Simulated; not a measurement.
# B2Au3Cd, BLYP: a self-consistent calculation at fixed positions

Program: an electronic-structure code (development build), plane waves with its own PAW datasets. The cell is a known structure type with other elements put in, at an estimated volume, with no exact symmetry. It was generated, and needn't be a real material.

## Input

Lengths are in Å, energies in eV and positions fractional. Keys for the starting density, mixing and convergence are left out.

```yaml
crystal:
  lattice:
    - [6.04687531, -0.04072251, 0.08034459]
    - [-3.05870418, 5.18503379, 0.04889303]
    - [0.04512835, 0.05776669, 3.33821689]
  atoms:
    - { symbol: B, position: [0.384996, 0.677888, 0.963303] }
    - { symbol: B, position: [0.726838, 0.320343, 0.922406] }
    - { symbol: Au, position: [0.48459, 0.019847, 0.493936] }
    - { symbol: Au, position: [0.492907, 0.500255, 0.522629] }
    - { symbol: Au, position: [0.020746, 0.552643, 0.538263] }
    - { symbol: Cd, position: [0.027074, 0.97019, 0.001324] }
kpoints:
  mp_grid: { grid: [4, 4, 5], shift: [0.0, 0.0, 0.5] }
magnetization:
  spin_polarized: false
scf:
  occupations: { method: fermi_dirac, width: 0.0106 }
  lower_state_search: "off"
hamiltonian:
  pseudopotentials: { kind: paw }
  xc: blyp
basis:
  ecutwfc: 420
```

## Result

- Free energy: -48106.5014 eV per cell, -8017.7502 eV per atom (its zero depends on the PAW datasets)
- Energy extrapolated to zero smearing: -48106.5006 eV per cell
- Valence electrons: 83
- k-points at the start of the run: 42
- Spin: not polarised

Electrons near each atom are the smooth valence density's integral over a sphere (radii in Å: B 1.15, Au 1.40, Cd 1.40). The spheres may overlap, only waves up to 11 Å⁻¹ are summed, and the values aren't ionic charges.

| Atom | Electrons |
|---|---|
| B 1 | 2.58 |
| B 2 | 2.69 |
| Au 3 | 17.94 |
| Au 4 | 17.90 |
| Au 5 | 18.02 |
| Cd 6 | 18.60 |

Long-wave Fourier components of the smooth valence density, as its integral over the cell times exp(-iG·r), in electrons:

| h k l | d, Å | Re | Im |
|---|---|---|---|
| 1 -1 0 | 5.249 | -1.62 | -11.1 |
| 1 0 0 | 5.184 | -1.06 | -6.48 |
| 0 1 0 | 5.162 | -0.26 | 6.38 |
| 0 0 1 | 3.336 | -20.5 | 5.41 |
| 2 -1 0 | 3.022 | 1.31 | -6.83 |
| 1 -2 0 | 3.009 | 1.22 | -6.61 |
| 1 1 0 | 2.973 | 5.28 | 5.32 |
| 1 0 1 | 2.859 | 23.2 | 2.11 |
| 0 1 1 | 2.847 | 21.3 | -4.67 |
| 1 -1 1 | 2.823 | 21.6 | -1.24 |
| 1 -1 -1 | 2.808 | 20.7 | 1.32 |
| 0 1 -1 | 2.758 | 22.0 | 5.27 |
| 1 0 -1 | 2.755 | 22.5 | -0.09 |
| 2 -2 0 | 2.625 | 37.6 | 1.85 |

This state isn't known to be the ground state.
